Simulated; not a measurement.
# I2Sb2Se4Mn2, r2SCAN: a self-consistent calculation at fixed positions

Program: an electronic-structure code (development build), plane waves with its own PAW datasets. The cell is a slab in vacuum. It was generated, and needn't be a real material.

## Input

Lengths are in Å, energies in eV and positions fractional. Keys for the starting density, mixing and convergence are left out.

```yaml
crystal:
  lattice:
    - [10.16171, 0.0, 0.0]
    - [-0.601732, -7.005519, 0.0]
    - [0.0, 0.0, 12.260535]
  atoms:
    - { symbol: I, position: [0.921345, 0.635817, 0.176647] }
    - { symbol: I, position: [0.080195, 0.119001, 0.262784] }
    - { symbol: Sb, position: [0.310621, 0.504097, 0.160889] }
    - { symbol: Sb, position: [0.682556, 0.249538, 0.29144] }
    - { symbol: Se, position: [0.746436, 0.112935, 0.084196] }
    - { symbol: Se, position: [0.265811, 0.836947, 0.027267] }
    - { symbol: Se, position: [0.546526, 0.616739, 0.18144] }
    - { symbol: Se, position: [0.433157, 0.109773, 0.253667] }
    - { symbol: Mn, position: [0.493888, 0.96852, 0.058795], spin: 4.5 }
    - { symbol: Mn, position: [0.003052, 0.957967, 0.059827], spin: 4.5 }
kpoints:
  mp_grid: { grid: [2, 3, 1], shift: [0.5, 0.5, 0.0] }
magnetization:
  spin_polarized: true
scf:
  occupations: { method: fermi_dirac, width: 0.1154 }
hamiltonian:
  pseudopotentials: { kind: paw }
  xc: r2scan
basis:
  ecutwfc: 500
```

## Result

- Free energy: -57774.9715 eV per cell, -5777.4971 eV per atom (its zero depends on the PAW datasets)
- Energy extrapolated to zero smearing: -57774.9121 eV per cell
- Valence electrons: 158
- k-points at the start of the run: 3
- Spin: collinear
- Total spin moment of the cell: about 10.0 μB

Electrons near each atom are the smooth valence density's integral over a sphere (radii in Å: I 1.40, Sb 1.40, Se 1.40, Mn 1.40). The spheres may overlap, only waves up to 11 Å⁻¹ are summed, and the values aren't ionic charges. The spin moments are the program's own, from other spheres that don't overlap.

| Atom | Electrons | Spin moment, μB |
|---|---|---|
| I 1 | 15.08 | 0.01 |
| I 2 | 15.07 | 0.01 |
| Sb 3 | 12.83 | 0.07 |
| Sb 4 | 12.75 | 0.08 |
| Se 5 | 14.87 | -0.05 |
| Se 6 | 14.95 | -0.06 |
| Se 7 | 14.91 | -0.01 |
| Se 8 | 14.89 | 0.00 |
| Mn 9 | 13.79 | 4.26 |
| Mn 10 | 13.63 | 4.50 |

Long-wave Fourier components of the smooth valence density, as its integral over the cell times exp(-iG·r), in electrons:

| h k l | d, Å | Re | Im |
|---|---|---|---|
| 0 0 1 | 12.261 | 71.9 | -108 |
| 1 0 0 | 10.124 | -13.3 | -3.06 |
| 1 0 1 | 7.807 | -0.84 | 4.32 |
| 1 0 -1 | 7.807 | -6.74 | -17.0 |
| 0 1 0 | 7.005 | 33.9 | -1.83 |
| 0 0 2 | 6.130 | -23.8 | -60.6 |
| 0 1 1 | 6.083 | 11.2 | 14.0 |
| 0 1 -1 | 6.083 | 36.9 | 32.3 |
| 1 -1 0 | 6.006 | -12.7 | -8.09 |
| 1 1 0 | 5.543 | 21.0 | 1.91 |
| 1 -1 1 | 5.394 | -20.8 | 3.03 |
| 1 -1 -1 | 5.394 | -5.49 | 7.43 |
| 1 0 2 | 5.244 | 7.60 | -1.90 |
| 1 0 -2 | 5.244 | 5.05 | -9.44 |

This state isn't known to be the ground state.
